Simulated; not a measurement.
# Ba2H2I2, BLYP: a self-consistent calculation at fixed positions

Program: an electronic-structure code (development build), plane waves with its own PAW datasets. The cell is a slab in vacuum. It was generated, and needn't be a real material.

## Input

Lengths are in Å, energies in eV and positions fractional. Keys for the starting density, mixing and convergence are left out.

```yaml
crystal:
  lattice:
    - [8.061651, 0.0, 0.0]
    - [-0.067736, 4.949488, 0.0]
    - [0.0, 0.0, 12.461594]
  atoms:
    - { symbol: Ba, position: [0.207718, 0.032791, 0.318617] }
    - { symbol: Ba, position: [0.810977, 0.579307, 0.083856] }
    - { symbol: H, position: [0.994897, 0.982705, 0.096795] }
    - { symbol: H, position: [0.996538, 0.502325, 0.307458] }
    - { symbol: I, position: [0.694005, 0.041562, 0.304029] }
    - { symbol: I, position: [0.329249, 0.498556, 0.08791] }
kpoints:
  mp_grid: { grid: [3, 4, 1], shift: [0.5, 0.0, 0.0] }
magnetization:
  spin_polarized: false
scf:
  occupations: { method: gaussian, width: 0.1646 }
  lower_state_search: "off"
hamiltonian:
  pseudopotentials: { kind: paw }
  xc: blyp
basis:
  ecutwfc: 420
```

## Result

- Free energy: -27034.8361 eV per cell, -4505.8060 eV per atom (its zero depends on the PAW datasets)
- Energy extrapolated to zero smearing: -27034.8361 eV per cell
- Valence electrons: 56
- k-points at the start of the run: 7
- Spin: not polarised

Electrons near each atom are the smooth valence density's integral over a sphere (radii in Å: Ba 1.40, H 0.66, I 1.40). The spheres may overlap, only waves up to 11 Å⁻¹ are summed, and the values aren't ionic charges.

| Atom | Electrons |
|---|---|
| Ba 1 | 7.24 |
| Ba 2 | 7.27 |
| H 3 | 0.61 |
| H 4 | 0.58 |
| I 5 | 15.09 |
| I 6 | 15.08 |

Long-wave Fourier components of the smooth valence density, as the integral over the cell of the density times exp(-iG·r), in electrons:

| h k l | d, Å | Re | Im |
|---|---|---|---|
| 0 0 1 | 12.462 | 13.2 | -38.9 |
| 1 0 0 | 8.061 | -5.66 | 0.72 |
| 1 0 1 | 6.768 | 1.21 | -3.62 |
| 1 0 -1 | 6.768 | -5.93 | -11.4 |
| 0 0 2 | 6.231 | -6.61 | -5.19 |
| 0 1 0 | 4.949 | 0.12 | -1.88 |
| 1 0 2 | 4.930 | -8.96 | -6.95 |
| 1 0 -2 | 4.930 | 9.83 | -10.6 |
| 0 1 1 | 4.600 | -24.1 | -3.36 |
| 0 1 -1 | 4.600 | -18.3 | 11.4 |
| 1 -1 0 | 4.244 | 1.92 | 11.5 |
| 1 1 0 | 4.192 | 1.05 | 15.5 |
| 0 0 3 | 4.154 | 15.6 | -10.5 |
| 2 0 0 | 4.030 | -22.4 | 3.41 |

This state isn't known to be the ground state.
